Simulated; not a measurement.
# Bi2O4BrH, a composed functional: a self-consistent calculation at fixed positions

Program: an electronic-structure code (development build), plane waves with its own PAW datasets. The cell is a known structure type with other elements put in, then strained and with its atoms displaced. It was generated, and needn't be a real material.

## Input

Lengths are in Å, energies in eV and positions fractional. Keys for the starting density, mixing and convergence are left out.

```yaml
crystal:
  lattice:
    - [3.690349, -0.053725, -0.003396]
    - [-0.053725, 3.621614, -0.016015]
    - [-0.008044, -0.037932, 8.861637]
  atoms:
    - { symbol: Bi, position: [0.524066, 0.535525, 0.7435] }
    - { symbol: Bi, position: [0.510907, 0.479328, 0.271465] }
    - { symbol: O, position: [0.450117, 0.997912, 0.851515] }
    - { symbol: O, position: [0.035522, 0.50174, 0.86361] }
    - { symbol: O, position: [0.504736, 0.97131, 0.153137] }
    - { symbol: O, position: [0.975434, 0.455349, 0.127391] }
    - { symbol: Br, position: [0.916003, 0.931658, 0.470974] }
    - { symbol: H, position: [0.013015, 0.9835, 0.991205] }
kpoints:
  mp_grid: { grid: [3, 3, 1], shift: [0, 0, 0] }
magnetization:
  spin_polarized: false
scf:
  occupations: { method: cold, width: 0.1924 }
hamiltonian:
  pseudopotentials: { kind: paw }
  xc: { preset: r2scan0, exx: 0.082 }
basis:
  ecutwfc: 500
```

## Result

The hybrid ran on the mesh above. Its free energy and density were then corrected to a 5×5×2 mesh, by adding the change that an r2SCAN run showed between the two meshes.

- Free energy: -29891.8985 eV per cell, -3736.4873 eV per atom (its zero depends on the PAW datasets)
- Valence electrons: 62
- k-points at the start of the run: 5
- Spin: not polarised

Electrons near each atom are the smooth valence density's integral over a sphere (radii in Å: Bi 1.40, O 0.95, Br 1.40, H 0.66). The spheres may overlap, only waves up to 11 Å⁻¹ are summed, and the values aren't ionic charges.

| Atom | Electrons |
|---|---|
| Bi 1 | 13.09 |
| Bi 2 | 12.92 |
| O 3 | 5.70 |
| O 4 | 5.60 |
| O 5 | 5.63 |
| O 6 | 5.50 |
| Br 7 | 6.18 |
| H 8 | 0.24 |

Long-wave Fourier components of the smooth valence density, as its integral over the cell times exp(-iG·r), in electrons:

| h k l | d, Å | Re | Im |
|---|---|---|---|
| 0 0 1 | 8.861 | 7.04 | -0.87 |
| 0 0 2 | 4.431 | -20.1 | 3.73 |
| 1 0 0 | 3.689 | -14.8 | 2.26 |
| 0 1 0 | 3.620 | -14.0 | 2.11 |
| 1 0 -1 | 3.408 | -2.19 | -2.78 |
| 1 0 1 | 3.403 | 2.21 | -3.06 |
| 0 1 -1 | 3.362 | 1.36 | -0.81 |
| 0 1 1 | 3.341 | -4.78 | -2.47 |
| 0 0 3 | 2.954 | -13.3 | -2.21 |
| 1 0 -2 | 2.838 | 16.2 | 0.56 |
| 1 0 2 | 2.832 | 21.2 | -0.39 |
| 0 1 -2 | 2.816 | 15.2 | 0.53 |
| 0 1 2 | 2.792 | 13.9 | -0.32 |
| 1 -1 0 | 2.623 | -0.03 | 0.27 |

This state isn't known to be the ground state.
